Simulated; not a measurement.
# Mn4Ge2, PBE: a self-consistent calculation at fixed positions

Program: an electronic-structure code (development build), plane waves with its own PAW datasets. The cell is a known structure type with other elements put in, then strained and with its atoms displaced. It was generated, and needn't be a real material.

## Input

Lengths are in Å, energies in eV and positions fractional. Keys for the starting density, mixing and convergence are left out.

```yaml
crystal:
  lattice:
    - [3.70901, -0.049646, 0.002455]
    - [-0.049646, 3.80115, -0.04324]
    - [0.003947, -0.069526, 6.013443]
  atoms:
    - { symbol: Mn, position: [0.999431, 0.995092, 0.002522] }
    - { symbol: Mn, position: [0.49301, 0.480089, 0.006864] }
    - { symbol: Ge, position: [0.486402, 0.991498, 0.730804] }
    - { symbol: Ge, position: [0.986267, 0.497474, 0.280876] }
    - { symbol: Mn, position: [0.507615, 0.014199, 0.284196] }
    - { symbol: Mn, position: [0.992487, 0.495644, 0.711858] }
kpoints:
  mp_grid: { grid: [5, 5, 3], shift: [0.5, 0.5, 0.5] }
magnetization:
  spin_polarized: false
scf:
  occupations: { method: fermi_dirac }
  lower_state_search: "off"
hamiltonian:
  pseudopotentials: { kind: paw }
  xc: pbe
basis:
  ecutwfc: 420
```

## Result

- Free energy: -24184.2727 eV per cell, -4030.7121 eV per atom (its zero depends on the PAW datasets)
- Energy extrapolated to zero smearing: -24184.1002 eV per cell
- Valence electrons: 88
- k-points at the start of the run: 38
- Spin: not polarised

Electrons near each atom are the smooth valence density's integral over a sphere (radii in Å: Mn 1.40, Ge 1.40). The spheres may overlap, only waves up to 11 Å⁻¹ are summed, and the values aren't ionic charges.

| Atom | Electrons |
|---|---|
| Mn 1 | 15.01 |
| Mn 2 | 15.01 |
| Ge 3 | 13.28 |
| Ge 4 | 13.29 |
| Mn 5 | 14.62 |
| Mn 6 | 14.56 |

Long-wave Fourier components of the smooth valence density, as its integral over the cell times exp(-iG·r), in electrons:

| h k l | d, Å | Re | Im |
|---|---|---|---|
| 0 0 1 | 6.012 | 17.1 | -0.73 |
| 0 1 0 | 3.799 | 0.02 | -2.09 |
| 1 0 0 | 3.708 | 0.02 | 0.65 |
| 0 1 -1 | 3.246 | 2.53 | 0.18 |
| 0 1 1 | 3.179 | -0.32 | -1.75 |
| 1 0 1 | 3.157 | 0.72 | 0.89 |
| 1 0 -1 | 3.155 | -2.66 | -2.36 |
| 0 0 2 | 3.006 | -16.3 | -0.35 |
| 1 -1 0 | 2.689 | -18.0 | -2.59 |
| 1 1 0 | 2.619 | -17.6 | 0.41 |
| 1 -1 1 | 2.471 | 24.2 | -1.33 |
| 1 -1 -1 | 2.440 | 25.0 | -0.12 |
| 1 1 -1 | 2.415 | 21.9 | 2.59 |
| 1 1 1 | 2.388 | 26.1 | 1.40 |

This state isn't known to be the ground state.
